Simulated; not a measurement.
# Eu4S8Ge2, r2SCAN: a self-consistent calculation at fixed positions

Program: an electronic-structure code (development build), plane waves with its own PAW datasets. The cell is a known structure type with other elements put in, at an estimated volume. It was generated, and needn't be a real material.

## Input

Lengths are in Å, energies in eV and positions fractional. Keys for the starting density, mixing and convergence are left out.

```yaml
crystal:
  lattice:
    - [6.766131, 0.0, 0.0]
    - [0.0, 6.85425, 0.0]
    - [-2.538191, 0.0, 7.756437]
  atoms:
    - { symbol: Eu, position: [0.72384, 0.2231, 0.05514] }
    - { symbol: Eu, position: [0.27616, 0.7231, 0.94486] }
    - { symbol: Eu, position: [0.75544, 0.2138, 0.56422] }
    - { symbol: Eu, position: [0.24456, 0.7138, 0.43578] }
    - { symbol: S, position: [0.0807, 0.2748, 0.382] }
    - { symbol: S, position: [0.9193, 0.7748, 0.618] }
    - { symbol: S, position: [0.0895, 0.2885, 0.9136] }
    - { symbol: S, position: [0.9105, 0.7885, 0.0864] }
    - { symbol: S, position: [0.5175, 0.491, 0.2636] }
    - { symbol: S, position: [0.4825, 0.991, 0.7364] }
    - { symbol: Ge, position: [0.2725, 0.25, 0.1968] }
    - { symbol: Ge, position: [0.7275, 0.75, 0.8032] }
    - { symbol: S, position: [0.4795, 0.9801, 0.2524] }
    - { symbol: S, position: [0.5205, 0.4801, 0.7476] }
kpoints:
  mp_grid: { grid: [3, 3, 3], shift: [0.5, 0.5, 0.0] }
magnetization:
  spin_polarized: false
scf:
  occupations: { method: fermi_dirac }
  lower_state_search: standard
hamiltonian:
  pseudopotentials: { kind: paw }
  xc: r2scan
basis:
  ecutwfc: 500
```

## Result

- Free energy: -50964.3317 eV per cell, -3640.3094 eV per atom (its zero depends on the PAW datasets)
- Energy extrapolated to zero smearing: -50963.9893 eV per cell
- Valence electrons: 144
- k-points at the start of the run: 10
- Spin: not polarised

Electrons near each atom are the smooth valence density's integral over a sphere (radii in Å: Eu 1.40, S 1.32, Ge 1.40). The spheres may overlap, only waves up to 11 Å⁻¹ are summed, and the values aren't ionic charges.

| Atom | Electrons |
|---|---|
| Eu 1 | 14.66 |
| Eu 2 | 14.66 |
| Eu 3 | 14.66 |
| Eu 4 | 14.66 |
| S 5 | 5.34 |
| S 6 | 5.34 |
| S 7 | 5.33 |
| S 8 | 5.33 |
| S 9 | 5.36 |
| S 10 | 5.36 |
| Ge 11 | 13.24 |
| Ge 12 | 13.24 |
| S 13 | 5.37 |
| S 14 | 5.37 |

Long-wave Fourier components of the smooth valence density, as its integral over the cell times exp(-iG·r), in electrons:

| h k l | d, Å | Re | Im |
|---|---|---|---|
| 0 0 1 | 7.756 | 9.37 | 0.00 |
| 1 0 0 | 6.431 | -9.91 | 0.00 |
| 1 0 -1 | 5.941 | 20.8 | 0.00 |
| 0 1 1 | 5.136 | -22.1 | 0.71 |
| 0 1 -1 | 5.136 | 22.1 | -0.71 |
| 1 1 0 | 4.690 | 18.6 | 9.79 |
| 1 -1 0 | 4.690 | -18.6 | 9.79 |
| 1 1 -1 | 4.489 | -10.4 | -0.94 |
| 1 -1 -1 | 4.489 | 10.4 | -0.94 |
| 1 0 1 | 4.332 | -27.1 | 0.00 |
| 1 0 -2 | 3.901 | -6.92 | 0.00 |
| 0 0 2 | 3.878 | 6.28 | 0.00 |
| 1 1 1 | 3.662 | -4.31 | -0.50 |
| 1 -1 1 | 3.662 | 4.31 | -0.50 |

This state isn't known to be the ground state.
